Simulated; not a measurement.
# Sc2Se2Ga2, a composed functional: a self-consistent calculation at fixed positions

Program: an electronic-structure code (development build), plane waves with its own PAW datasets. The cell is disordered. It was generated, and needn't be a real material.

## Input

Lengths are in Å, energies in eV and positions fractional. Keys for the starting density, mixing and convergence are left out.

```yaml
crystal:
  lattice:
    - [4.586828, -0.890338, -0.15285]
    - [0.446822, 6.049342, -0.49401]
    - [0.320883, -0.936033, 4.471448]
  atoms:
    - { symbol: Sc, position: [0.180423, 0.75273, 0.287673] }
    - { symbol: Sc, position: [0.958674, 0.157502, 0.798688] }
    - { symbol: Se, position: [0.70366, 0.974106, 0.242699] }
    - { symbol: Se, position: [0.522233, 0.676114, 0.746609] }
    - { symbol: Ga, position: [0.357144, 0.302372, 0.240057] }
    - { symbol: Ga, position: [0.846754, 0.39979, 0.413533] }
kpoints:
  mp_grid: { grid: [4, 3, 4], shift: [0.0, 0.5, 0.5] }
magnetization:
  spin_polarized: false
scf:
  occupations: { method: fermi_dirac }
  lower_state_search: "off"
hamiltonian:
  pseudopotentials: { kind: paw }
  xc: { exchange: { slater: 0.68, rpbe: 0.32 }, correlation: lda }
basis:
  ecutwfc: 420
```

## Result

- Free energy: -22564.2315 eV per cell, -3760.7052 eV per atom (its zero depends on the PAW datasets)
- Energy extrapolated to zero smearing: -22564.1524 eV per cell
- Valence electrons: 80
- k-points at the start of the run: 24
- Spin: not polarised

Electrons near each atom are the smooth valence density's integral over a sphere (radii in Å: Sc 1.40, Se 1.40, Ga 1.40). The spheres may overlap, only waves up to 11 Å⁻¹ are summed, and the values aren't ionic charges.

| Atom | Electrons |
|---|---|
| Sc 1 | 9.58 |
| Sc 2 | 9.55 |
| Se 3 | 15.29 |
| Se 4 | 15.06 |
| Ga 5 | 12.14 |
| Ga 6 | 12.42 |

Long-wave Fourier components of the smooth valence density, as its integral over the cell times exp(-iG·r), in electrons:

| h k l | d, Å | Re | Im |
|---|---|---|---|
| 0 1 0 | 5.819 | -0.29 | -1.29 |
| 1 0 0 | 4.639 | -6.00 | 9.65 |
| 0 0 1 | 4.395 | -7.67 | -16.5 |
| 0 1 -1 | 4.080 | 17.5 | 7.27 |
| 1 -1 0 | 3.814 | 1.00 | 19.7 |
| 1 1 0 | 3.466 | 5.21 | -4.07 |
| 1 0 1 | 3.267 | -5.27 | -6.31 |
| 1 -1 1 | 3.248 | -1.66 | 16.9 |
| 0 1 1 | 3.124 | -0.43 | -5.08 |
| 1 0 -1 | 3.120 | -2.10 | -3.08 |
| 0 2 0 | 2.910 | -9.08 | 3.45 |
| 1 1 -1 | 2.907 | -29.6 | -4.74 |
| 0 2 -1 | 2.801 | -28.2 | -1.06 |
| 1 -1 -1 | 2.615 | 18.8 | -5.11 |

This state isn't known to be the ground state.
